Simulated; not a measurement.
# TiO6Sr2, PBE: a self-consistent calculation at fixed positions

Program: an electronic-structure code (development build), plane waves with its own PAW datasets. The cell is a crystal's, with a point defect. It was generated, and needn't be a real material.

## Input

Lengths are in Å, energies in eV and positions fractional. Keys for the starting density, mixing and convergence are left out.

```yaml
crystal:
  lattice:
    - [-0.006286, 4.051248, 4.022211]
    - [4.086893, -0.033782, 4.049707]
    - [4.074643, 4.066495, -0.021533]
  atoms:
    - { symbol: Ti, position: [0.992549, 0.986909, 0.01326] }
    - { symbol: O, position: [0.741261, 0.249598, 0.268982] }
    - { symbol: O, position: [0.251164, 0.732435, 0.267957] }
    - { symbol: O, position: [0.264796, 0.737798, 0.737162] }
    - { symbol: O, position: [0.757867, 0.23963, 0.764619] }
    - { symbol: O, position: [0.237038, 0.255435, 0.748277] }
    - { symbol: O, position: [0.739551, 0.751344, 0.26973] }
    - { symbol: Sr, position: [0.241683, 0.243133, 0.261546] }
    - { symbol: Sr, position: [0.752213, 0.741597, 0.746051] }
kpoints:
  mp_grid: { grid: [4, 4, 4], shift: [0.5, 0.0, 0.0] }
magnetization:
  spin_polarized: false
scf:
  occupations: { method: fermi_dirac }
  lower_state_search: "off"
hamiltonian:
  pseudopotentials: { kind: paw }
  xc: pbe
basis:
  ecutwfc: 420
```

## Result

- Free energy: -12993.1373 eV per cell, -1443.6819 eV per atom (its zero depends on the PAW datasets)
- Energy extrapolated to zero smearing: -12992.9246 eV per cell
- Valence electrons: 68
- k-points at the start of the run: 32
- Spin: not polarised

Electrons near each atom are the smooth valence density's integral over a sphere (radii in Å: Ti 1.40, O 0.95, Sr 1.40). The spheres may overlap, only waves up to 11 Å⁻¹ are summed, and the values aren't ionic charges.

| Atom | Electrons |
|---|---|
| Ti 1 | 11.40 |
| O 2 | 5.40 |
| O 3 | 5.41 |
| O 4 | 5.39 |
| O 5 | 5.46 |
| O 6 | 5.41 |
| O 7 | 5.45 |
| Sr 8 | 7.95 |
| Sr 9 | 7.95 |

Long-wave Fourier components of the smooth valence density, as its integral over the cell times exp(-iG·r), in electrons:

| h k l | d, Å | Re | Im |
|---|---|---|---|
| 0 1 0 | 4.726 | 8.38 | 0.72 |
| 0 0 1 | 4.708 | 6.61 | -0.69 |
| 1 0 0 | 4.684 | 9.19 | 0.49 |
| 1 1 1 | 4.674 | 9.85 | 0.43 |
| 0 1 1 | 4.084 | 6.77 | -1.48 |
| 1 0 1 | 4.075 | 6.71 | 0.87 |
| 1 1 0 | 4.046 | 6.64 | 0.58 |
| 1 -1 0 | 2.891 | 7.29 | 1.83 |
| 0 1 -1 | 2.889 | 7.21 | 0.36 |
| 1 1 2 | 2.878 | 7.26 | 0.79 |
| 1 2 1 | 2.877 | 7.14 | 1.96 |
| 1 0 -1 | 2.872 | 7.24 | 0.80 |
| 2 1 1 | 2.854 | 7.07 | 1.05 |
| 1 -1 1 | 2.468 | 5.23 | -0.74 |

This state isn't known to be the ground state.
